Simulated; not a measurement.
# Ge3LaCo, r2SCAN: a self-consistent calculation at fixed positions

Program: an electronic-structure code (development build), plane waves with its own PAW datasets. The cell is disordered. It was generated, and needn't be a real material.

## Input

Lengths are in Å, energies in eV and positions fractional. Keys for the starting density, mixing and convergence are left out.

```yaml
crystal:
  lattice:
    - [4.000748, -0.087123, 0.829027]
    - [0.143395, 5.016748, -0.52947]
    - [0.143608, 0.289293, 4.702619]
  atoms:
    - { symbol: Ge, position: [0.154725, 0.200892, 0.113056] }
    - { symbol: La, position: [0.314882, 0.886843, 0.569351] }
    - { symbol: Ge, position: [0.706062, 0.73918, 0.984225] }
    - { symbol: Ge, position: [0.788485, 0.287781, 0.762973] }
    - { symbol: Co, position: [0.60671, 0.381276, 0.318894] }
kpoints:
  mp_grid: { grid: [5, 4, 4], shift: [0.5, 0.0, 0.0] }
magnetization:
  spin_polarized: false
scf:
  occupations: { method: fermi_dirac }
  lower_state_search: "off"
hamiltonian:
  pseudopotentials: { kind: paw }
  xc: r2scan
basis:
  ecutwfc: 500
```

## Result

- Free energy: -24304.4160 eV per cell, -4860.8832 eV per atom (its zero depends on the PAW datasets)
- Energy extrapolated to zero smearing: -24304.3633 eV per cell
- Valence electrons: 70
- k-points at the start of the run: 42
- Spin: not polarised

Electrons near each atom are the smooth valence density's integral over a sphere (radii in Å: Ge 1.40, La 1.40, Co 1.39). The spheres may overlap, only waves up to 11 Å⁻¹ are summed, and the values aren't ionic charges.

| Atom | Electrons |
|---|---|
| Ge 1 | 13.10 |
| La 2 | 8.39 |
| Ge 3 | 13.12 |
| Ge 4 | 13.17 |
| Co 5 | 16.86 |

Long-wave Fourier components of the smooth valence density, as the integral over the cell of the density times exp(-iG·r), in electrons:

| h k l | d, Å | Re | Im |
|---|---|---|---|
| 0 1 0 | 5.042 | -5.50 | -16.6 |
| 0 0 1 | 4.583 | 9.04 | -5.39 |
| 1 0 0 | 3.976 | -7.66 | 15.7 |
| 0 1 -1 | 3.462 | 9.37 | -3.11 |
| 1 0 1 | 3.419 | 0.89 | 12.0 |
| 0 1 1 | 3.325 | -4.57 | 9.01 |
| 1 -1 0 | 3.130 | 7.46 | -9.76 |
| 1 1 0 | 3.115 | 7.47 | -18.8 |
| 1 -1 1 | 2.876 | 8.62 | -6.90 |
| 1 1 1 | 2.785 | -16.3 | -5.92 |
| 1 0 -1 | 2.710 | 13.3 | -3.30 |
| 0 2 0 | 2.521 | -22.1 | 11.9 |
| 1 1 -1 | 2.408 | -18.0 | -6.61 |
| 1 -1 -1 | 2.367 | 22.7 | 23.9 |

This state isn't known to be the ground state. Spin polarisation was switched off, and a magnetic state may lie much lower.
